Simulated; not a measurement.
# GaTiCo2, PBE: a self-consistent calculation at fixed positions

Program: an electronic-structure code (development build), plane waves with its own PAW datasets. The cell is strained, with displaced atoms. It was generated, and needn't be a real material.

## Input

Lengths are in Å, energies in eV and positions fractional. Keys for the starting density, mixing and convergence are left out.

```yaml
crystal:
  lattice:
    - [-0.002381, 2.905809, 2.856818]
    - [2.881159, -0.018812, 2.87325]
    - [2.866244, 2.907325, -0.003897]
  atoms:
    - { symbol: Ga, position: [0.983204, 0.971489, 0.03858] }
    - { symbol: Ti, position: [0.517154, 0.51901, 0.475719] }
    - { symbol: Co, position: [0.1921, 0.261162, 0.271171] }
    - { symbol: Co, position: [0.77115, 0.696203, 0.775812] }
kpoints:
  mp_grid: { grid: [5, 5, 5], shift: [0.5, 0.0, 0.0] }
magnetization:
  spin_polarized: false
scf:
  occupations: { method: gaussian, width: 0.0664 }
  lower_state_search: "off"
hamiltonian:
  pseudopotentials: { kind: paw }
  xc: pbe
basis:
  ecutwfc: 420
```

## Result

- Free energy: -16536.4535 eV per cell, -4134.1134 eV per atom (its zero depends on the PAW datasets)
- Energy extrapolated to zero smearing: -16536.4482 eV per cell
- Valence electrons: 59
- k-points at the start of the run: 63
- Spin: not polarised

Electrons near each atom are the smooth valence density's integral over a sphere (radii in Å: Ga 1.40, Ti 1.40, Co 1.39). The spheres may overlap, only waves up to 11 Å⁻¹ are summed, and the values aren't ionic charges.

| Atom | Electrons |
|---|---|
| Ga 1 | 12.59 |
| Ti 2 | 11.43 |
| Co 3 | 17.10 |
| Co 4 | 17.08 |

Long-wave Fourier components of the smooth valence density, as the integral over the cell of the density times exp(-iG·r), in electrons:

| h k l | d, Å | Re | Im |
|---|---|---|---|
| 0 1 0 | 3.351 | -3.81 | 1.96 |
| 0 0 1 | 3.328 | 1.90 | -3.59 |
| 1 0 0 | 3.326 | 8.23 | 2.64 |
| 1 1 1 | 3.323 | 0.14 | 0.85 |
| 1 0 1 | 2.916 | -8.01 | -0.14 |
| 0 1 1 | 2.875 | -8.34 | 0.01 |
| 1 1 0 | 2.867 | -8.52 | -5.22 |
| 1 -1 0 | 2.053 | 29.5 | -0.78 |
| 0 1 -1 | 2.051 | 29.5 | 6.85 |
| 1 1 2 | 2.041 | 31.2 | -1.90 |
| 2 1 1 | 2.037 | 29.8 | 4.14 |
| 1 2 1 | 2.034 | 30.3 | 5.07 |
| 1 0 -1 | 2.026 | 29.3 | 6.03 |
| 1 -1 1 | 1.760 | 9.49 | -3.84 |

This state isn't known to be the ground state. Spin polarisation was switched off, and a magnetic state may lie much lower.
